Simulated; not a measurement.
# Ag2ErIn, PBE: a self-consistent calculation at fixed positions

Program: an electronic-structure code (development build), plane waves with its own PAW datasets. The cell is strained, with displaced atoms. It was generated, and needn't be a real material.

## Input

Lengths are in Å, energies in eV and positions fractional. Keys for the starting density, mixing and convergence are left out.

```yaml
crystal:
  lattice:
    - [-0.065442, 3.360239, 3.452456]
    - [3.43256, -0.101437, 3.488451]
    - [3.417433, 3.381107, -0.08631]
  atoms:
    - { symbol: Ag, position: [0.246636, 0.24739, 0.255922] }
    - { symbol: Ag, position: [0.746598, 0.739867, 0.745873] }
    - { symbol: Er, position: [0.997157, 0.997075, 0.003316] }
    - { symbol: In, position: [0.499102, 0.499686, 0.49824] }
kpoints:
  mp_grid: { grid: [5, 5, 5], shift: [0.5, 0.0, 0.5] }
magnetization:
  spin_polarized: false
scf:
  occupations: { method: fermi_dirac }
  lower_state_search: "off"
hamiltonian:
  pseudopotentials: { kind: paw }
  xc: pbe
basis:
  ecutwfc: 420
```

## Result

- Free energy: -32866.3045 eV per cell, -8216.5761 eV per atom (its zero depends on the PAW datasets)
- Energy extrapolated to zero smearing: -32865.9997 eV per cell
- Valence electrons: 73
- k-points at the start of the run: 63
- Spin: not polarised

Electrons near each atom are the smooth valence density's integral over a sphere (radii in Å: Ag 1.40, Er 1.40, In 1.40). The spheres may overlap, only waves up to 11 Å⁻¹ are summed, and the values aren't ionic charges.

| Atom | Electrons |
|---|---|
| Ag 1 | 18.13 |
| Ag 2 | 18.13 |
| Er 3 | 20.05 |
| In 4 | 11.50 |

Long-wave Fourier components of the smooth valence density, as its integral over the cell times exp(-iG·r), in electrons:

| h k l | d, Å | Re | Im |
|---|---|---|---|
| 0 1 0 | 4.058 | 6.95 | 0.27 |
| 0 0 1 | 4.033 | 6.70 | -0.45 |
| 1 0 0 | 4.002 | 7.63 | 0.25 |
| 1 1 1 | 3.902 | 9.20 | 0.17 |
| 1 1 0 | 3.512 | -3.40 | -1.07 |
| 0 1 1 | 3.457 | -3.38 | -0.88 |
| 1 0 1 | 3.419 | -3.40 | -0.34 |
| 0 1 -1 | 2.494 | 40.5 | 1.43 |
| 1 0 -1 | 2.482 | 40.3 | 1.03 |
| 1 -1 0 | 2.460 | 40.0 | -0.38 |
| 1 2 1 | 2.445 | 39.6 | 2.56 |
| 2 1 1 | 2.407 | 39.0 | 2.15 |
| 1 1 2 | 2.402 | 38.9 | 1.15 |
| 1 1 -1 | 2.135 | 6.01 | 0.66 |

This state isn't known to be the ground state.
